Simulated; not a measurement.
# ClH, a composed functional: a self-consistent calculation at fixed positions

Program: an electronic-structure code (development build), plane waves with its own PAW datasets. The system is an isolated atom, molecule or cluster in a periodic box.

## Input

Lengths are in Å, energies in eV and positions fractional. Keys for the starting density, mixing and convergence are left out.

```yaml
crystal:
  lattice:
    - [10.569261, 0.0, 0.0]
    - [0.0, 10.525475, 0.0]
    - [0.0, 0.0, 11.312174]
  atoms:
    - { symbol: Cl, position: [0.481217243, 0.494270379, 0.544956919], spin: 1.0 }
    - { symbol: H, position: [0.518782757, 0.505729621, 0.455043081], spin: 1.0 }
kpoints:
  mp_grid: { grid: [1, 1, 1], shift: [0.0, 0.0, 0.0] }
magnetization:
  spin_polarized: true
scf:
  occupations: { method: gaussian, width: 0.0768 }
hamiltonian:
  pseudopotentials: { kind: paw }
  xc: { exchange: r2scan, correlation: pbe }
basis:
  ecutwfc: 500
```

## Result

- Free energy: -1099.9530 eV per cell, -549.9765 eV per atom (its zero depends on the PAW datasets)
- Energy extrapolated to zero smearing: -1099.9530 eV per cell
- Valence electrons: 8
- k-points at the start of the run: 1
- Spin: collinear, with every site's spin moment under 0.01 μB

Electrons near each atom are the smooth valence density's integral over a sphere (radii in Å: Cl 1.28, H 0.66). The spheres may overlap, only waves up to 11 Å⁻¹ are summed, and the values aren't ionic charges.

| Atom | Electrons |
|---|---|
| Cl 1 | 6.55 |
| H 2 | 1.07 |

Long-wave Fourier components of the smooth valence density, as its integral over the cell times exp(-iG·r), in electrons:

| h k l | d, Å | Re | Im |
|---|---|---|---|
| 0 0 1 | 11.312 | -7.35 | 1.69 |
| 1 0 0 | 10.569 | -7.50 | -0.70 |
| 0 1 0 | 10.525 | -7.53 | -0.21 |
| 1 0 1 | 7.723 | 7.09 | -0.92 |
| 1 0 -1 | 7.723 | 6.70 | 2.22 |
| 0 1 1 | 7.706 | 6.99 | -1.38 |
| 0 1 -1 | 7.706 | 6.86 | 1.77 |
| 1 1 0 | 7.458 | 7.04 | 0.86 |
| 1 -1 0 | 7.458 | 7.10 | 0.46 |
| 1 1 1 | 6.227 | -6.72 | 0.67 |
| 1 1 -1 | 6.227 | -6.23 | -2.26 |
| 1 -1 1 | 6.227 | -6.65 | 1.05 |
| 1 -1 -1 | 6.227 | -6.40 | -1.89 |
| 0 0 2 | 5.656 | 5.67 | -2.77 |

This state isn't known to be the ground state.
